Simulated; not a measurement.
# Bi2Mg2Ba, LDA: a self-consistent calculation at fixed positions

Program: an electronic-structure code (development build), plane waves with its own PAW datasets. The cell is strained, with displaced atoms. It was generated, and needn't be a real material.

## Input

Lengths are in Å, energies in eV and positions fractional. Keys for the starting density, mixing and convergence are left out.

```yaml
crystal:
  lattice:
    - [2.412706, 4.214992, -0.075037]
    - [-2.489177, 4.259143, -0.020746]
    - [-0.091826, -0.093533, 8.325551]
  atoms:
    - { symbol: Bi, position: [0.329155, 0.387052, 0.264767] }
    - { symbol: Bi, position: [0.664506, 0.707867, 0.752405] }
    - { symbol: Mg, position: [0.381685, 0.292303, 0.636289] }
    - { symbol: Mg, position: [0.595906, 0.675661, 0.391522] }
    - { symbol: Ba, position: [0.965113, 0.051194, 0.010415] }
kpoints:
  mp_grid: { grid: [4, 4, 2], shift: [0.5, 0.0, 0.0] }
magnetization:
  spin_polarized: false
scf:
  occupations: { method: gaussian, width: 0.2587 }
  lower_state_search: "off"
hamiltonian:
  pseudopotentials: { kind: paw }
  xc: lda
basis:
  ecutwfc: 420
```

## Result

- Free energy: -33757.2218 eV per cell, -6751.4444 eV per atom (its zero depends on the PAW datasets)
- Energy extrapolated to zero smearing: -33757.2209 eV per cell
- Valence electrons: 60
- k-points at the start of the run: 16
- Spin: not polarised

Electrons near each atom are the smooth valence density's integral over a sphere (radii in Å: Bi 1.40, Mg 1.40, Ba 1.40). The spheres may overlap, only waves up to 11 Å⁻¹ are summed, and the values aren't ionic charges.

| Atom | Electrons |
|---|---|
| Bi 1 | 13.06 |
| Bi 2 | 13.05 |
| Mg 3 | 8.85 |
| Mg 4 | 8.90 |
| Ba 5 | 7.35 |

Long-wave Fourier components of the smooth valence density, as the integral over the cell of the density times exp(-iG·r), in electrons:

| h k l | d, Å | Re | Im |
|---|---|---|---|
| 0 0 1 | 8.322 | -6.06 | 0.66 |
| 0 1 0 | 4.276 | -11.5 | 1.07 |
| 1 1 0 | 4.236 | -8.99 | 1.42 |
| 1 0 0 | 4.208 | -17.7 | 0.10 |
| 0 0 2 | 4.161 | -15.2 | 1.48 |
| 0 1 1 | 3.816 | 3.18 | 4.00 |
| 1 1 -1 | 3.810 | 1.31 | 7.12 |
| 1 0 -1 | 3.803 | 24.2 | 2.98 |
| 0 1 -1 | 3.791 | 15.4 | -6.55 |
| 1 1 1 | 3.741 | 14.5 | -7.16 |
| 1 0 1 | 3.710 | 3.48 | 1.03 |
| 1 0 -2 | 3.005 | 18.1 | 4.06 |
| 1 1 -2 | 3.003 | -0.95 | -6.00 |
| 0 1 2 | 2.994 | -1.56 | -4.26 |

This state isn't known to be the ground state.
